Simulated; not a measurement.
# Ba2Br4Sb4, r2SCAN: a self-consistent calculation at fixed positions

Program: an electronic-structure code (development build), plane waves with its own PAW datasets. The cell is a slab in vacuum. It was generated, and needn't be a real material.

## Input

Lengths are in Å, energies in eV and positions fractional. Keys for the starting density, mixing and convergence are left out.

```yaml
crystal:
  lattice:
    - [7.096032, 0.0, 0.0]
    - [2.040611, -4.718541, 0.0]
    - [0.0, 0.0, 18.001771]
  atoms:
    - { symbol: Ba, position: [0.049701, 0.996985, 0.03422] }
    - { symbol: Ba, position: [0.304851, 0.80385, 0.28657] }
    - { symbol: Br, position: [0.721397, 0.093151, 0.229946] }
    - { symbol: Br, position: [0.936858, 0.055358, 0.479773] }
    - { symbol: Br, position: [0.581861, 0.755783, 0.09493] }
    - { symbol: Br, position: [0.83799, 0.593809, 0.352526] }
    - { symbol: Sb, position: [0.349928, 0.310245, 0.124565] }
    - { symbol: Sb, position: [0.611031, 0.132675, 0.394463] }
    - { symbol: Sb, position: [0.94054, 0.55057, 0.191978] }
    - { symbol: Sb, position: [0.214246, 0.387697, 0.445314] }
kpoints:
  mp_grid: { grid: [3, 4, 1], shift: [0.5, 0.0, 0.0] }
magnetization:
  spin_polarized: false
scf:
  occupations: { method: cold, width: 0.0332 }
  lower_state_search: "off"
hamiltonian:
  pseudopotentials: { kind: paw }
  xc: r2scan
basis:
  ecutwfc: 500
```

## Result

- Free energy: -49099.5864 eV per cell, -4909.9586 eV per atom (its zero depends on the PAW datasets)
- Energy extrapolated to zero smearing: -49099.5871 eV per cell
- Valence electrons: 108
- k-points at the start of the run: 7
- Spin: not polarised

Electrons near each atom are the smooth valence density's integral over a sphere (radii in Å: Ba 1.40, Br 1.40, Sb 1.40). The spheres may overlap, only waves up to 11 Å⁻¹ are summed, and the values aren't ionic charges.

| Atom | Electrons |
|---|---|
| Ba 1 | 7.30 |
| Ba 2 | 7.29 |
| Br 3 | 6.16 |
| Br 4 | 6.08 |
| Br 5 | 6.13 |
| Br 6 | 6.15 |
| Sb 7 | 13.07 |
| Sb 8 | 13.04 |
| Sb 9 | 13.02 |
| Sb 10 | 12.97 |

Long-wave Fourier components of the smooth valence density, as its integral over the cell times exp(-iG·r), in electrons:

| h k l | d, Å | Re | Im |
|---|---|---|---|
| 0 0 1 | 18.002 | -7.16 | -66.6 |
| 0 0 2 | 9.001 | 4.60 | -0.91 |
| 1 0 0 | 6.513 | 4.13 | -3.95 |
| 1 0 1 | 6.125 | 1.84 | -2.36 |
| 1 0 -1 | 6.125 | -1.93 | -4.01 |
| 0 0 3 | 6.001 | -14.9 | -29.5 |
| 1 0 2 | 5.277 | -4.38 | -13.7 |
| 1 0 -2 | 5.277 | 8.25 | -7.22 |
| 1 1 0 | 4.842 | -18.0 | 21.3 |
| 0 1 0 | 4.718 | -4.07 | -14.7 |
| 1 1 1 | 4.676 | 13.4 | 3.87 |
| 1 1 -1 | 4.676 | -11.6 | -27.1 |
| 0 1 1 | 4.564 | -5.91 | 17.0 |
| 0 1 -1 | 4.564 | 3.68 | 2.93 |

This state isn't known to be the ground state.
